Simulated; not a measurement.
# GaZr, PBE: a self-consistent calculation at fixed positions

Program: an electronic-structure code (development build), plane waves with its own PAW datasets. The cell is a known structure type with other elements put in, at an estimated volume. It was generated, and needn't be a real material.

## Input

Lengths are in Å, energies in eV and positions fractional. Keys for the starting density, mixing and convergence are left out.

```yaml
crystal:
  lattice:
    - [3.016749, 0.0, 0.0]
    - [0.0, 3.016749, 0.0]
    - [0.0, 0.0, 3.90152]
  atoms:
    - { symbol: Ga, position: [0.5, 0.5, 0.5] }
    - { symbol: Zr, position: [0.0, 0.0, 0.0] }
kpoints:
  mp_grid: { grid: [6, 6, 5], shift: [0.5, 0.5, 0.5] }
magnetization:
  spin_polarized: false
scf:
  occupations: { method: fermi_dirac }
  lower_state_search: "off"
hamiltonian:
  pseudopotentials: { kind: paw }
  xc: pbe
basis:
  ecutwfc: 420
```

## Result

- Free energy: -7967.8981 eV per cell, -3983.9491 eV per atom (its zero depends on the PAW datasets)
- Energy extrapolated to zero smearing: -7967.8802 eV per cell
- Valence electrons: 25
- k-points at the start of the run: 18
- Spin: not polarised

Electrons near each atom are the smooth valence density's integral over a sphere (radii in Å: Ga 1.40, Zr 1.40). The spheres may overlap, only waves up to 11 Å⁻¹ are summed, and the values aren't ionic charges.

| Atom | Electrons |
|---|---|
| Ga 1 | 12.29 |
| Zr 2 | 10.11 |

Long-wave Fourier components of the smooth valence density, as the integral over the cell of the density times exp(-iG·r), in electrons:

| h k l | d, Å | Re | Im |
|---|---|---|---|
| 0 0 1 | 3.901 | -2.56 | 0.00 |
| 0 1 0 | 3.017 | -3.21 | 0.00 |
| 1 0 0 | 3.017 | -3.21 | 0.00 |
| 0 1 1 | 2.386 | 12.2 | 0.00 |
| 0 1 -1 | 2.386 | 12.2 | 0.00 |
| 1 0 1 | 2.386 | 12.2 | 0.00 |
| 1 0 -1 | 2.386 | 12.2 | 0.00 |
| 1 1 0 | 2.133 | 10.8 | 0.00 |
| 1 -1 0 | 2.133 | 10.8 | 0.00 |
| 0 0 2 | 1.951 | 9.83 | 0.00 |
| 1 1 1 | 1.872 | -3.81 | 0.00 |
| 1 1 -1 | 1.872 | -3.81 | 0.00 |
| 1 -1 1 | 1.872 | -3.81 | 0.00 |
| 1 -1 -1 | 1.872 | -3.81 | 0.00 |

This state isn't known to be the ground state.
